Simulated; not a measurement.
# Co7Mo6, a composed functional: a self-consistent calculation at fixed positions

Program: an electronic-structure code (development build), plane waves with its own PAW datasets. The cell matches entry 2310288 of the Crystallography Open Database, at 0.996 times its volume per atom.

## Input

Lengths are in Å, energies in eV and positions fractional. Keys for the starting density, mixing and convergence are left out.

```yaml
crystal:
  lattice:
    - [2.377452, 4.117864, 0.0]
    - [-2.377452, 4.117864, 0.0]
    - [0.0, -2.745243, 8.525605]
  atoms:
    - { symbol: Co, position: [0.0895, 0.0895, 0.7686] }
    - { symbol: Co, position: [0.5896, 0.0895, 0.7686] }
    - { symbol: Co, position: [0.0895, 0.5896, 0.7686] }
    - { symbol: Co, position: [0.4104, 0.9105, 0.2314] }
    - { symbol: Co, position: [0.9105, 0.9105, 0.2314] }
    - { symbol: Co, position: [0.9105, 0.4104, 0.2314] }
    - { symbol: Mo, position: [0.1655, 0.1655, 0.4965] }
    - { symbol: Mo, position: [0.8345, 0.8345, 0.5035] }
    - { symbol: Co, position: [0.0, 0.0, 0.0] }
    - { symbol: Mo, position: [0.4518, 0.4518, 0.3554] }
    - { symbol: Mo, position: [0.5482, 0.5482, 0.6446] }
    - { symbol: Mo, position: [0.3483, 0.3483, 0.0449] }
    - { symbol: Mo, position: [0.6517, 0.6517, 0.9551] }
kpoints:
  mp_grid: { grid: [5, 5, 2], shift: [0.0, 0.0, 0.5] }
magnetization:
  spin_polarized: false
scf:
  occupations: { method: cold, width: 0.0417 }
  lower_state_search: "off"
hamiltonian:
  pseudopotentials: { kind: paw }
  xc: { exchange: { rpbe: 0.34, rpw86: 0.66 }, correlation: lyp }
basis:
  ecutwfc: 420
```

## Result

- Free energy: -65916.8636 eV per cell, -5070.5280 eV per atom (its zero depends on the PAW datasets)
- Energy extrapolated to zero smearing: -65916.8643 eV per cell
- Valence electrons: 203
- k-points at the start of the run: 15
- Spin: not polarised

Electrons near each atom are the smooth valence density's integral over a sphere (radii in Å: Co 1.39, Mo 1.40). The spheres may overlap, only waves up to 11 Å⁻¹ are summed, and the values aren't ionic charges.

| Atom | Electrons |
|---|---|
| Co 1 | 17.24 |
| Co 2 | 17.24 |
| Co 3 | 17.24 |
| Co 4 | 17.24 |
| Co 5 | 17.24 |
| Co 6 | 17.24 |
| Mo 7 | 12.83 |
| Mo 8 | 12.83 |
| Co 9 | 17.12 |
| Mo 10 | 12.95 |
| Mo 11 | 12.95 |
| Mo 12 | 12.65 |
| Mo 13 | 12.65 |

Long-wave Fourier components of the smooth valence density, as its integral over the cell times exp(-iG·r), in electrons:

| h k l | d, Å | Re | Im |
|---|---|---|---|
| 0 0 1 | 8.526 | 10.8 | 0.00 |
| 0 0 2 | 4.263 | -37.5 | 0.00 |
| 0 1 0 | 4.066 | 18.1 | 0.00 |
| 1 0 0 | 4.066 | 18.1 | 0.00 |
| 1 1 -1 | 4.066 | 18.1 | 0.00 |
| 0 1 -1 | 3.920 | 2.08 | 0.00 |
| 1 0 -1 | 3.920 | 2.08 | 0.00 |
| 1 1 0 | 3.920 | 2.08 | 0.00 |
| 0 1 1 | 3.462 | 13.5 | 0.00 |
| 1 0 1 | 3.462 | 13.5 | 0.00 |
| 1 1 -2 | 3.462 | 13.6 | 0.00 |
| 0 1 -2 | 3.208 | -5.76 | 0.00 |
| 1 0 -2 | 3.208 | -5.76 | 0.00 |
| 1 1 1 | 3.208 | -5.76 | 0.00 |

This state isn't known to be the ground state.
